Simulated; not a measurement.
# Sn4Sm2Li2, PBE +U: a self-consistent calculation at fixed positions

Program: an electronic-structure code (development build), plane waves with its own PAW datasets. The cell is a known structure type with other elements put in, at an estimated volume. It was generated, and needn't be a real material.

## Input

Lengths are in Å, energies in eV and positions fractional. Keys for the starting density, mixing and convergence are left out.

```yaml
crystal:
  lattice:
    - [4.40077069, 0.0, 0.0]
    - [2.20038535, -8.94410841, 0.0]
    - [0.0, 0.0, -4.47898456]
  atoms:
    - { symbol: Sn, position: [0.459, 0.082, 0.75] }
    - { symbol: Sn, position: [0.541, 0.918, 0.25] }
    - { symbol: Sm, position: [0.099, 0.802, 0.75], spin: 5.0 }
    - { symbol: Sm, position: [0.901, 0.198, 0.25], spin: -5.0 }
    - { symbol: Sn, position: [0.754, 0.492, 0.75] }
    - { symbol: Sn, position: [0.246, 0.508, 0.25] }
    - { symbol: Li, position: [0.316, 0.368, 0.75] }
    - { symbol: Li, position: [0.684, 0.632, 0.25] }
kpoints:
  mp_grid: { grid: [4, 2, 4], shift: [0.5, 0.0, 0.5] }
magnetization:
  spin_polarized: true
scf:
  occupations: { method: fermi_dirac }
hamiltonian:
  pseudopotentials: { kind: paw }
  xc: pbe
  hubbard:
    projectors: all-electron-ortho-atomic
    sites: [{ species: Sm, l: f, u_eff: 7.23 }]
basis:
  ecutwfc: 420
```

## Result

- Free energy: -40996.7880 eV per cell, -5124.5985 eV per atom (its zero depends on the PAW datasets)
- Energy extrapolated to zero smearing: -40996.7276 eV per cell
- Valence electrons: 94
- k-points at the start of the run: 16 (the crystal's symmetry wasn't imposed)
- Spin: collinear
- Total spin moment of the cell: about 0.0 μB

Electrons near each atom are the smooth valence density's integral over a sphere (radii in Å: Sn 1.40, Sm 1.40, Li 1.40). The spheres may overlap, only waves up to 11 Å⁻¹ are summed, and the values aren't ionic charges. The spin moments are the program's own, from other spheres that don't overlap.

| Atom | Electrons | Spin moment, μB |
|---|---|---|
| Sn 1 | 12.49 | 0.01 |
| Sn 2 | 12.49 | -0.01 |
| Sm 3 | 13.87 | 5.92 |
| Sm 4 | 13.87 | -5.92 |
| Sn 5 | 12.41 | 0.00 |
| Sn 6 | 12.41 | 0.00 |
| Li 7 | 3.33 | 0.00 |
| Li 8 | 3.33 | 0.00 |

Long-wave Fourier components of the smooth valence density, as its integral over the cell times exp(-iG·r), in electrons:

| h k l | d, Å | Re | Im |
|---|---|---|---|
| 0 1 0 | 8.944 | 2.31 | 0.00 |
| 0 2 0 | 4.472 | 13.0 | 0.00 |
| 1 1 0 | 4.273 | -2.74 | 0.00 |
| 1 0 0 | 4.273 | -2.74 | 0.00 |
| 0 1 1 | 4.005 | -6.66 | 0.00 |
| 0 1 -1 | 4.005 | 6.66 | 0.00 |
| 1 2 0 | 3.541 | -16.6 | 0.00 |
| 1 -1 0 | 3.541 | -16.6 | 0.00 |
| 0 2 1 | 3.165 | -2.17 | 0.00 |
| 0 2 -1 | 3.165 | 2.17 | 0.00 |
| 1 1 1 | 3.092 | -1.58 | 0.00 |
| 1 1 -1 | 3.092 | 1.57 | 0.00 |
| 1 0 1 | 3.092 | 1.57 | 0.00 |
| 1 0 -1 | 3.092 | -1.57 | 0.00 |

This state isn't known to be the ground state. An open f shell has many self-consistent states, and a run often ends in a higher one.
